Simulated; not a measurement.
# Bi4O6Pb2Pt2, a composed functional: a self-consistent calculation at fixed positions

Program: an electronic-structure code (development build), plane waves with its own PAW datasets. The cell is a stack of two films. It was generated, and needn't be a real material.

## Input

Lengths are in Å, energies in eV and positions fractional. Keys for the starting density, mixing and convergence are left out.

```yaml
crystal:
  lattice:
    - [7.660794, -0.021742, -0.03045]
    - [-0.015735, 5.482551, 0.02534]
    - [-0.028435, 0.032695, 7.082223]
  atoms:
    - { symbol: Bi, position: [0.539315, 0.219047, 0.166215] }
    - { symbol: Bi, position: [0.790517, 0.632141, 0.452499] }
    - { symbol: Bi, position: [0.021409, 0.156472, 0.142248] }
    - { symbol: Bi, position: [0.294675, 0.646758, 0.432355] }
    - { symbol: O, position: [0.290297, 0.932907, 0.179705] }
    - { symbol: O, position: [0.266362, 0.416317, 0.10814] }
    - { symbol: O, position: [0.800962, 0.943675, 0.156495] }
    - { symbol: O, position: [0.533141, 0.001837, 0.435321] }
    - { symbol: O, position: [0.783348, 0.436025, 0.164904] }
    - { symbol: O, position: [0.048795, 0.362835, 0.416669] }
    - { symbol: Pb, position: [0.59535, 0.347569, 0.792905] }
    - { symbol: Pb, position: [0.601654, 0.794359, 0.783067] }
    - { symbol: Pt, position: [0.179132, 0.531113, 0.792594] }
    - { symbol: Pt, position: [0.891452, 0.056345, 0.78728] }
kpoints:
  mp_grid: { grid: [3, 4, 3], shift: [0.5, 0.0, 0.5] }
magnetization:
  spin_polarized: false
scf:
  occupations: { method: methfessel_paxton, width: 0.1305 }
  lower_state_search: "off"
hamiltonian:
  pseudopotentials: { kind: paw }
  xc: { exchange: { b88: 0.33, rpw86: 0.67 }, correlation: pbesol }
basis:
  ecutwfc: 420
```

## Result

- Free energy: -102558.8001 eV per cell, -7325.6286 eV per atom (its zero depends on the PAW datasets)
- Energy extrapolated to zero smearing: -102558.7982 eV per cell
- Valence electrons: 160
- k-points at the start of the run: 19
- Spin: not polarised

Electrons near each atom are the smooth valence density's integral over a sphere (radii in Å: Bi 1.40, O 0.95, Pb 1.40, Pt 1.40). The spheres may overlap, only waves up to 11 Å⁻¹ are summed, and the values aren't ionic charges.

| Atom | Electrons |
|---|---|
| Bi 1 | 12.75 |
| Bi 2 | 12.63 |
| Bi 3 | 12.78 |
| Bi 4 | 12.60 |
| O 5 | 5.48 |
| O 6 | 5.50 |
| O 7 | 5.57 |
| O 8 | 5.48 |
| O 9 | 5.59 |
| O 10 | 5.50 |
| Pb 11 | 12.27 |
| Pb 12 | 12.24 |
| Pt 13 | 16.61 |
| Pt 14 | 16.84 |

Long-wave Fourier components of the smooth valence density, as its integral over the cell times exp(-iG·r), in electrons:

| h k l | d, Å | Re | Im |
|---|---|---|---|
| 1 0 0 | 7.660 | 0.59 | 10.6 |
| 0 0 1 | 7.082 | 7.09 | 1.13 |
| 0 1 0 | 5.482 | -7.92 | -9.07 |
| 1 0 -1 | 5.221 | 11.0 | 0.71 |
| 1 0 1 | 5.180 | -5.29 | 1.25 |
| 1 -1 0 | 4.470 | -2.87 | 26.8 |
| 1 1 0 | 4.446 | 6.91 | 13.7 |
| 0 1 1 | 4.355 | 1.25 | -30.7 |
| 0 1 -1 | 4.316 | 24.0 | -17.1 |
| 2 0 0 | 3.830 | -7.92 | -8.19 |
| 1 -1 -1 | 3.801 | 29.9 | -3.51 |
| 1 1 1 | 3.771 | -1.70 | 16.7 |
| 1 1 -1 | 3.761 | 27.8 | -1.55 |
| 1 -1 1 | 3.760 | -10.3 | 7.45 |

This state isn't known to be the ground state.
